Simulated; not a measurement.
# TeN4H12, r2SCAN: a self-consistent calculation at fixed positions

Program: an electronic-structure code (development build), plane waves with its own PAW datasets. The system is an isolated atom, molecule or cluster in a periodic box.

## Input

Lengths are in Å, energies in eV and positions fractional. Keys for the starting density, mixing and convergence are left out.

```yaml
crystal:
  lattice:
    - [13.80625, 0.0, 0.0]
    - [0.0, 13.86957, 0.0]
    - [0.0, 0.0, 14.010321]
  atoms:
    - { symbol: Te, position: [0.495447735, 0.514272458, 0.505323206] }
    - { symbol: "N", position: [0.59856977, 0.613217607, 0.5163599] }
    - { symbol: H, position: [0.661626127, 0.588757264, 0.541020165] }
    - { symbol: H, position: [0.60608972, 0.645825155, 0.461020992] }
    - { symbol: H, position: [0.57972547, 0.663170926, 0.570501851] }
    - { symbol: "N", position: [0.451855715, 0.501981064, 0.385712833] }
    - { symbol: H, position: [0.502151385, 0.495460317, 0.333445217] }
    - { symbol: H, position: [0.399072926, 0.460808225, 0.377703132] }
    - { symbol: H, position: [0.411559015, 0.572537973, 0.356261172] }
    - { symbol: "N", position: [0.389361838, 0.55055626, 0.592175386] }
    - { symbol: H, position: [0.421602125, 0.545099327, 0.666554783] }
    - { symbol: H, position: [0.365860017, 0.605132347, 0.588346176] }
    - { symbol: H, position: [0.338373873, 0.495056472, 0.596458567] }
    - { symbol: "N", position: [0.557821311, 0.389850132, 0.537246572] }
    - { symbol: H, position: [0.625947858, 0.396689725, 0.565355813] }
    - { symbol: H, position: [0.51699212, 0.362195852, 0.598159934] }
    - { symbol: H, position: [0.547518752, 0.336829074, 0.498487045] }
kpoints:
  mp_grid: { grid: [1, 1, 1], shift: [0.0, 0.0, 0.0] }
magnetization:
  spin_polarized: false
scf:
  occupations: { method: gaussian, width: 0.0207 }
  lower_state_search: "off"
hamiltonian:
  pseudopotentials: { kind: paw }
  xc: r2scan
basis:
  ecutwfc: 500
```

## Result

- Free energy: -8708.3264 eV per cell, -512.2545 eV per atom (its zero depends on the PAW datasets)
- Energy extrapolated to zero smearing: -8708.3264 eV per cell
- Valence electrons: 48
- k-points at the start of the run: 1
- Spin: not polarised

Electrons near each atom are the smooth valence density's integral over a sphere (radii in Å: Te 1.40, N 1.02, H 0.66). The spheres may overlap, only waves up to 11 Å⁻¹ are summed, and the values aren't ionic charges.

| Atom | Electrons |
|---|---|
| Te 1 | 15.30 |
| N 2 | 5.75 |
| H 3 | 0.99 |
| H 4 | 1.20 |
| H 5 | 0.88 |
| N 6 | 5.73 |
| H 7 | 0.94 |
| H 8 | 1.13 |
| H 9 | 0.69 |
| N 10 | 5.72 |
| H 11 | 0.76 |
| H 12 | 1.41 |
| H 13 | 0.90 |
| N 14 | 5.65 |
| H 15 | 0.94 |
| H 16 | 0.83 |
| H 17 | 1.15 |

Long-wave Fourier components of the smooth valence density, as its integral over the cell times exp(-iG·r), in electrons:

| h k l | d, Å | Re | Im |
|---|---|---|---|
| 0 0 1 | 14.010 | -42.2 | 2.25 |
| 0 1 0 | 13.870 | -41.6 | 4.02 |
| 1 0 0 | 13.806 | -41.7 | -0.59 |
| 0 1 1 | 9.857 | 36.1 | -4.80 |
| 0 1 -1 | 9.857 | 36.8 | -2.15 |
| 1 0 1 | 9.834 | 36.7 | -2.09 |
| 1 0 -1 | 9.834 | 37.0 | 0.37 |
| 1 1 0 | 9.785 | 36.7 | -0.59 |
| 1 -1 0 | 9.785 | 36.1 | 4.74 |
| 1 1 1 | 8.022 | -32.0 | 2.83 |
| 1 1 -1 | 8.022 | -32.0 | 0.45 |
| 1 -1 1 | 8.022 | -32.3 | -3.20 |
| 1 -1 -1 | 8.022 | -32.0 | -2.68 |
| 0 0 2 | 7.005 | 28.9 | -5.49 |

This state isn't known to be the ground state.
